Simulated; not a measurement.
# O6CoReSr2, revPBE: a self-consistent calculation at fixed positions

Program: an electronic-structure code (development build), plane waves with its own PAW datasets. The cell matches entry 4031263 of the Crystallography Open Database, at 0.995 times its volume per atom.

## Input

Lengths are in Å, energies in eV and positions fractional. Keys for the starting density, mixing and convergence are left out.

```yaml
crystal:
  lattice:
    - [0.0, 5.553854, 0.0]
    - [5.553854, 0.0, 0.0]
    - [2.776927, 2.776927, -3.969192]
  atoms:
    - { symbol: O, position: [0.2282, 0.2897, 0.0] }
    - { symbol: O, position: [0.2897, 0.7718, 0.0] }
    - { symbol: O, position: [0.7718, 0.7103, 0.0] }
    - { symbol: O, position: [0.7103, 0.2282, 0.0] }
    - { symbol: Co, position: [0.0, 0.0, 0.0] }
    - { symbol: Re, position: [0.5, 0.5, 0.0] }
    - { symbol: Sr, position: [0.75, 0.25, 0.5] }
    - { symbol: Sr, position: [0.25, 0.75, 0.5] }
    - { symbol: O, position: [0.2575, 0.2575, 0.485] }
    - { symbol: O, position: [0.7425, 0.7425, 0.515] }
kpoints:
  mp_grid: { grid: [4, 4, 5], shift: [0.0, 0.0, 0.0] }
magnetization:
  spin_polarized: false
scf:
  occupations: { method: fermi_dirac }
  lower_state_search: "off"
hamiltonian:
  pseudopotentials: { kind: paw }
  xc: revpbe
basis:
  ecutwfc: 420
```

## Result

- Free energy: -26521.9932 eV per cell, -2652.1993 eV per atom (its zero depends on the PAW datasets)
- Energy extrapolated to zero smearing: -26521.8733 eV per cell
- Valence electrons: 88
- k-points at the start of the run: 42
- Spin: not polarised

Electrons near each atom are the smooth valence density's integral over a sphere (radii in Å: O 0.95, Co 1.39, Re 1.40, Sr 1.40). The spheres may overlap, only waves up to 11 Å⁻¹ are summed, and the values aren't ionic charges.

| Atom | Electrons |
|---|---|
| O 1 | 5.75 |
| O 2 | 5.75 |
| O 3 | 5.75 |
| O 4 | 5.75 |
| Co 5 | 16.85 |
| Re 6 | 14.79 |
| Sr 7 | 8.04 |
| Sr 8 | 8.04 |
| O 9 | 5.74 |
| O 10 | 5.74 |

Long-wave Fourier components of the smooth valence density, as its integral over the cell times exp(-iG·r), in electrons:

| h k l | d, Å | Re | Im |
|---|---|---|---|
| 0 1 0 | 4.551 | 1.91 | 0.00 |
| 0 1 1 | 4.551 | 1.91 | 0.00 |
| 1 0 0 | 4.551 | 1.91 | 0.00 |
| 1 0 1 | 4.551 | 1.91 | 0.00 |
| 0 0 1 | 3.969 | 22.3 | 0.00 |
| 1 1 1 | 3.927 | 21.4 | 0.00 |
| 1 -1 0 | 3.927 | 21.4 | 0.00 |
| 1 1 0 | 2.792 | 18.8 | 0.00 |
| 1 1 2 | 2.792 | 18.8 | 0.00 |
| 1 -1 1 | 2.792 | 18.8 | 0.00 |
| 1 -1 -1 | 2.792 | 18.8 | 0.00 |
| 0 2 1 | 2.777 | 20.6 | 0.00 |
| 2 0 1 | 2.777 | 20.6 | 0.00 |
| 0 1 2 | 2.389 | 5.14 | 0.00 |

This state isn't known to be the ground state.
